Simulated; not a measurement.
# LaCuGa3, PBEsol: a self-consistent calculation at fixed positions

Program: an electronic-structure code (development build), plane waves with its own PAW datasets. The cell is strained, with displaced atoms. It was generated, and needn't be a real material.

## Input

Lengths are in Å, energies in eV and positions fractional. Keys for the starting density, mixing and convergence are left out.

```yaml
crystal:
  lattice:
    - [0.016391, 4.423802, -0.003461]
    - [4.426631, 0.016391, 0.002131]
    - [2.218911, 2.224317, -5.398399]
  atoms:
    - { symbol: La, position: [0.150996, 0.128624, 0.728227] }
    - { symbol: Cu, position: [0.520013, 0.526946, 0.947906] }
    - { symbol: Ga, position: [0.88966, 0.391191, 0.238808] }
    - { symbol: Ga, position: [0.377962, 0.884981, 0.243451] }
    - { symbol: Ga, position: [0.764255, 0.763215, 0.4891] }
kpoints:
  mp_grid: { grid: [5, 5, 4], shift: [0.0, 0.5, 0.0] }
magnetization:
  spin_polarized: false
scf:
  occupations: { method: gaussian, width: 0.1379 }
  lower_state_search: "off"
hamiltonian:
  pseudopotentials: { kind: paw }
  xc: pbesol
basis:
  ecutwfc: 420
```

## Result

- Free energy: -23981.8359 eV per cell, -4796.3672 eV per atom (its zero depends on the PAW datasets)
- Energy extrapolated to zero smearing: -23981.8240 eV per cell
- Valence electrons: 69
- k-points at the start of the run: 51
- Spin: not polarised

Electrons near each atom are the smooth valence density's integral over a sphere (radii in Å: La 1.40, Cu 1.40, Ga 1.40). The spheres may overlap, only waves up to 11 Å⁻¹ are summed, and the values aren't ionic charges.

| Atom | Electrons |
|---|---|
| La 1 | 8.11 |
| Cu 2 | 18.42 |
| Ga 3 | 11.99 |
| Ga 4 | 11.99 |
| Ga 5 | 12.20 |

Long-wave Fourier components of the smooth valence density, as its integral over the cell times exp(-iG·r), in electrons:

| h k l | d, Å | Re | Im |
|---|---|---|---|
| 0 0 1 | 5.398 | 5.30 | -10.3 |
| 0 1 0 | 4.097 | -11.3 | 9.17 |
| 1 0 1 | 4.096 | -12.2 | -9.93 |
| 0 1 1 | 4.094 | -12.5 | -8.27 |
| 1 0 0 | 4.091 | -11.2 | 7.01 |
| 1 1 1 | 3.141 | 9.75 | 0.83 |
| 1 -1 0 | 3.118 | 9.62 | -0.50 |
| 1 0 2 | 2.794 | -15.3 | 3.86 |
| 0 1 -1 | 2.794 | -16.9 | -4.31 |
| 0 1 2 | 2.791 | -16.0 | 4.02 |
| 1 0 -1 | 2.789 | -16.4 | -3.50 |
| 1 1 2 | 2.715 | 4.53 | 25.5 |
| 1 1 0 | 2.714 | 1.83 | -22.7 |
| 1 -1 1 | 2.702 | 2.92 | 24.7 |

This state isn't known to be the ground state.
